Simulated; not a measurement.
# Bi2O9CsTa2, a composed functional: a self-consistent calculation at fixed positions

Program: an electronic-structure code (development build), plane waves with its own PAW datasets. The cell is a known structure type with other elements put in, then strained and with its atoms displaced. It was generated, and needn't be a real material.

## Input

Lengths are in Å, energies in eV and positions fractional. Keys for the starting density, mixing and convergence are left out.

```yaml
crystal:
  lattice:
    - [-2.9036, 2.927728, 0.005915]
    - [2.95818, 0.081914, 13.306782]
    - [2.936622, 2.960684, 0.022294]
  atoms:
    - { symbol: Bi, position: [0.194777, 0.406586, 0.785362] }
    - { symbol: Bi, position: [0.794357, 0.598174, 0.201464] }
    - { symbol: O, position: [0.252786, 0.503448, 0.255719] }
    - { symbol: O, position: [0.476515, 0.99627, 0.505479] }
    - { symbol: Cs, position: [0.99666, 0.001425, 0.995568] }
    - { symbol: O, position: [0.099408, 0.178137, 0.382576] }
    - { symbol: O, position: [0.399792, 0.821548, 0.093709] }
    - { symbol: Ta, position: [0.411259, 0.826565, 0.576865] }
    - { symbol: Ta, position: [0.573405, 0.171251, 0.421523] }
    - { symbol: O, position: [0.315055, 0.649282, 0.683303] }
    - { symbol: O, position: [0.66506, 0.34928, 0.324052] }
    - { symbol: O, position: [0.913662, 0.824158, 0.587254] }
    - { symbol: O, position: [0.608704, 0.179599, 0.92856] }
    - { symbol: O, position: [0.763663, 0.504982, 0.734346] }
kpoints:
  mp_grid: { grid: [5, 2, 5], shift: [0.5, 0.5, 0.0] }
magnetization:
  spin_polarized: false
scf:
  occupations: { method: fermi_dirac }
  lower_state_search: "off"
hamiltonian:
  pseudopotentials: { kind: paw }
  xc: { exchange: r2scan, correlation: pbesol }
basis:
  ecutwfc: 500
```

## Result

- Free energy: -55591.4545 eV per cell, -3970.8182 eV per atom (its zero depends on the PAW datasets)
- Energy extrapolated to zero smearing: -55591.3482 eV per cell
- Valence electrons: 119
- k-points at the start of the run: 25
- Spin: not polarised

Electrons near each atom are the smooth valence density's integral over a sphere (radii in Å: Bi 1.40, O 0.95, Cs 1.40, Ta 1.40). The spheres may overlap, only waves up to 11 Å⁻¹ are summed, and the values aren't ionic charges.

| Atom | Electrons |
|---|---|
| Bi 1 | 12.34 |
| Bi 2 | 12.35 |
| O 3 | 5.59 |
| O 4 | 5.62 |
| Cs 5 | 6.78 |
| O 6 | 5.71 |
| O 7 | 5.70 |
| Ta 8 | 10.93 |
| Ta 9 | 10.91 |
| O 10 | 5.45 |
| O 11 | 5.45 |
| O 12 | 5.71 |
| O 13 | 5.69 |
| O 14 | 5.59 |

Long-wave Fourier components of the smooth valence density, as its integral over the cell times exp(-iG·r), in electrons:

| h k l | d, Å | Re | Im |
|---|---|---|---|
| 0 1 0 | 13.298 | -6.12 | 0.73 |
| 0 2 0 | 6.649 | 3.44 | -0.76 |
| 0 3 0 | 4.433 | -23.3 | 1.00 |
| 0 1 1 | 4.126 | -12.6 | -1.23 |
| 0 0 1 | 4.113 | -14.3 | -0.93 |
| 1 0 0 | 4.076 | -12.6 | -1.64 |
| 1 -1 0 | 4.073 | -13.9 | -1.20 |
| 0 2 1 | 3.789 | -6.40 | -0.17 |
| 0 1 -1 | 3.758 | -3.28 | 0.34 |
| 1 1 0 | 3.743 | -4.84 | -0.37 |
| 1 -2 0 | 3.735 | -4.23 | -0.67 |
| 0 4 0 | 3.325 | -12.3 | -0.10 |
| 0 3 1 | 3.299 | 22.1 | 1.53 |
| 0 2 -1 | 3.264 | 20.2 | -3.40 |

This state isn't known to be the ground state.
